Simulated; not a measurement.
# CoF, PBE: a self-consistent calculation at fixed positions

Program: an electronic-structure code (development build), plane waves with its own PAW datasets. The system is an isolated atom, molecule or cluster in a periodic box.

## Input

Lengths are in Å, energies in eV and positions fractional. Keys for the starting density, mixing and convergence are left out.

```yaml
crystal:
  lattice:
    - [5.927926, 0.0, 0.0]
    - [0.0, 9.020754, 0.0]
    - [0.0, 0.0, 10.296254]
  atoms:
    - { symbol: Co, position: [0.139544, 0.004571, 0.861812] }
    - { symbol: F, position: [0.044093, 0.86651, 0.753531] }
kpoints:
  mp_grid: { grid: [1, 1, 1], shift: [0.0, 0.0, 0.0] }
magnetization:
  spin_polarized: false
scf:
  occupations: { method: fermi_dirac }
  lower_state_search: "off"
hamiltonian:
  pseudopotentials: { kind: paw }
  xc: pbe
basis:
  ecutwfc: 420
```

## Result

- Free energy: -5929.4451 eV per cell, -2964.7226 eV per atom (its zero depends on the PAW datasets)
- Energy extrapolated to zero smearing: -5929.1985 eV per cell
- Valence electrons: 24
- k-points at the start of the run: 1
- Spin: not polarised

Electrons near each atom are the smooth valence density's integral over a sphere (radii in Å: Co 1.39, F 0.96). The spheres may overlap, only waves up to 11 Å⁻¹ are summed, and the values aren't ionic charges.

| Atom | Electrons |
|---|---|
| Co 1 | 16.31 |
| F 2 | 6.64 |

Long-wave Fourier components of the smooth valence density, as its integral over the cell times exp(-iG·r), in electrons:

| h k l | d, Å | Re | Im |
|---|---|---|---|
| 0 0 1 | 10.296 | 10.6 | 19.5 |
| 0 1 0 | 9.021 | 20.8 | 4.89 |
| 0 1 1 | 6.785 | 5.34 | 16.5 |
| 0 1 -1 | 6.785 | 14.9 | -16.6 |
| 1 0 0 | 5.928 | 16.3 | -13.5 |
| 0 0 2 | 5.148 | -9.15 | 15.0 |
| 1 0 1 | 5.137 | 16.8 | 6.29 |
| 1 0 -1 | 5.137 | -4.22 | -21.0 |
| 1 1 0 | 4.954 | 14.8 | -8.08 |
| 1 -1 0 | 4.954 | 12.6 | -16.9 |
| 0 2 0 | 4.510 | 13.8 | 5.63 |
| 0 1 2 | 4.471 | -6.57 | 9.84 |
| 0 1 -2 | 4.471 | -6.86 | -19.0 |
| 1 1 1 | 4.464 | 11.2 | 5.06 |

This state isn't known to be the ground state.
